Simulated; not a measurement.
# H2Si2Ga3Ca2AuLi2, r2SCAN: a self-consistent calculation at fixed positions

Program: an electronic-structure code (development build), plane waves with its own PAW datasets. The cell is a stack of two films. It was generated, and needn't be a real material.

## Input

Lengths are in Å, energies in eV and positions fractional. Keys for the starting density, mixing and convergence are left out.

```yaml
crystal:
  lattice:
    - [4.23626, -0.004732, -0.011415]
    - [2.114032, 3.643874, -0.005048]
    - [-0.037195, 0.00248, 13.786824]
  atoms:
    - { symbol: H, position: [0.659967, 0.1801, 0.231799] }
    - { symbol: H, position: [0.63257, 0.201555, 0.547555] }
    - { symbol: Si, position: [0.97741, 0.555376, 0.073566] }
    - { symbol: Si, position: [0.974274, 0.548729, 0.394215] }
    - { symbol: Ga, position: [0.645013, 0.199705, 0.110283] }
    - { symbol: Ga, position: [0.591203, 0.229325, 0.431314] }
    - { symbol: Ca, position: [0.288483, 0.864419, 0.25479] }
    - { symbol: Ca, position: [0.309172, 0.827499, 0.567405] }
    - { symbol: Ga, position: [0.898487, 0.801193, 0.781558] }
    - { symbol: Au, position: [0.560625, 0.494666, 0.711773] }
    - { symbol: Li, position: [0.561171, 0.479266, 0.921885] }
    - { symbol: Li, position: [0.179119, 0.165482, 0.848607] }
kpoints:
  mp_grid: { grid: [5, 5, 2], shift: [0.5, 0.5, 0.5] }
magnetization:
  spin_polarized: false
scf:
  occupations: { method: gaussian, width: 0.011 }
  lower_state_search: "off"
hamiltonian:
  pseudopotentials: { kind: paw }
  xc: r2scan
basis:
  ecutwfc: 500
```

## Result

- Free energy: -29900.3034 eV per cell, -2491.6920 eV per atom (its zero depends on the PAW datasets)
- Energy extrapolated to zero smearing: -29900.3032 eV per cell
- Valence electrons: 94
- k-points at the start of the run: 25
- Spin: not polarised

Electrons near each atom are the smooth valence density's integral over a sphere (radii in Å: H 0.66, Si 1.40, Ga 1.40, Ca 1.40, Au 1.40, Li 1.40). The spheres may overlap, only waves up to 11 Å⁻¹ are summed, and the values aren't ionic charges.

| Atom | Electrons |
|---|---|
| H 1 | 0.69 |
| H 2 | 0.70 |
| Si 3 | 3.24 |
| Si 4 | 3.38 |
| Ga 5 | 12.31 |
| Ga 6 | 12.39 |
| Ca 7 | 8.41 |
| Ca 8 | 8.69 |
| Ga 9 | 12.08 |
| Au 10 | 18.06 |
| Li 11 | 2.56 |
| Li 12 | 2.73 |

Long-wave Fourier components of the smooth valence density, as its integral over the cell times exp(-iG·r), in electrons:

| h k l | d, Å | Re | Im |
|---|---|---|---|
| 0 0 1 | 13.787 | -8.91 | 10.4 |
| 0 0 2 | 6.893 | -16.1 | -7.54 |
| 0 0 3 | 4.596 | -7.11 | -26.3 |
| 1 0 0 | 3.667 | -21.4 | 12.9 |
| 1 1 0 | 3.659 | 25.7 | 11.9 |
| 0 1 0 | 3.646 | -2.59 | -2.17 |
| 1 0 -1 | 3.548 | 14.2 | 3.92 |
| 1 1 -1 | 3.541 | -9.89 | 0.48 |
| 1 0 1 | 3.539 | 3.95 | 7.87 |
| 1 1 1 | 3.533 | -3.16 | 7.19 |
| 0 1 1 | 3.525 | -14.1 | -16.1 |
| 0 1 -1 | 3.525 | 15.5 | 11.9 |
| 0 0 4 | 3.447 | 6.14 | 2.38 |
| 1 0 -2 | 3.244 | -4.10 | -11.1 |

This state isn't known to be the ground state.
